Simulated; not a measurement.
# HPdK2Sc2S4, PBE: a self-consistent calculation at fixed positions

Program: an electronic-structure code (development build), plane waves with its own PAW datasets. The cell is a stack of two films. It was generated, and needn't be a real material.

## Input

Lengths are in Å, energies in eV and positions fractional. Keys for the starting density, mixing and convergence are left out.

```yaml
crystal:
  lattice:
    - [3.281186, 0.014994, 0.017011]
    - [-1.627607, 2.89967, -0.028016]
    - [0.106749, -0.141369, 20.863987]
  atoms:
    - { symbol: H, position: [0.140494, 0.594623, 0.062723] }
    - { symbol: Pd, position: [0.793239, 0.960234, 0.02471] }
    - { symbol: K, position: [0.632252, 0.61339, 0.46907] }
    - { symbol: K, position: [0.259953, 0.963126, 0.91606] }
    - { symbol: Sc, position: [0.313596, 0.993035, 0.249232] }
    - { symbol: Sc, position: [0.990629, 0.325027, 0.694524] }
    - { symbol: S, position: [0.99251, 0.307097, 0.331944] }
    - { symbol: S, position: [0.621561, 0.660068, 0.786685] }
    - { symbol: S, position: [0.619912, 0.650621, 0.157561] }
    - { symbol: S, position: [0.309467, 0.965751, 0.605311] }
kpoints:
  mp_grid: { grid: [6, 6, 1], shift: [0.5, 0.5, 0.5] }
magnetization:
  spin_polarized: false
scf:
  occupations: { method: fermi_dirac }
  lower_state_search: "off"
hamiltonian:
  pseudopotentials: { kind: paw }
  xc: pbe
basis:
  ecutwfc: 420
```

## Result

- Free energy: -17951.1147 eV per cell, -1795.1115 eV per atom (its zero depends on the PAW datasets)
- Energy extrapolated to zero smearing: -17951.0662 eV per cell
- Valence electrons: 83
- k-points at the start of the run: 18
- Spin: not polarised

Electrons near each atom are the smooth valence density's integral over a sphere (radii in Å: H 0.66, Pd 1.40, K 1.40, Sc 1.40, S 1.32). The spheres may overlap, only waves up to 11 Å⁻¹ are summed, and the values aren't ionic charges.

| Atom | Electrons |
|---|---|
| H 1 | 0.54 |
| Pd 2 | 17.09 |
| K 3 | 7.85 |
| K 4 | 7.98 |
| Sc 5 | 9.64 |
| Sc 6 | 9.54 |
| S 7 | 5.36 |
| S 8 | 5.26 |
| S 9 | 5.16 |
| S 10 | 5.29 |

Long-wave Fourier components of the smooth valence density, as its integral over the cell times exp(-iG·r), in electrons:

| h k l | d, Å | Re | Im |
|---|---|---|---|
| 0 0 1 | 20.862 | 10.9 | -1.75 |
| 0 0 2 | 10.431 | 1.90 | -5.58 |
| 0 0 3 | 6.954 | 15.7 | 0.10 |
| 0 0 4 | 5.215 | 17.6 | 3.09 |
| 0 0 5 | 4.172 | -0.04 | -13.6 |
| 0 0 6 | 3.477 | 3.92 | -5.11 |
| 0 0 7 | 2.980 | 1.87 | -13.4 |
| 0 1 0 | 2.907 | 13.8 | 4.52 |
| 0 1 -1 | 2.884 | 13.3 | 10.0 |
| 0 1 1 | 2.874 | 19.7 | 0.04 |
| 1 0 0 | 2.869 | 1.57 | 5.00 |
| 1 -1 0 | 2.846 | 5.09 | 5.70 |
| 1 0 1 | 2.843 | 2.20 | 10.4 |
| 1 0 -1 | 2.841 | 2.42 | 0.38 |

This state isn't known to be the ground state.
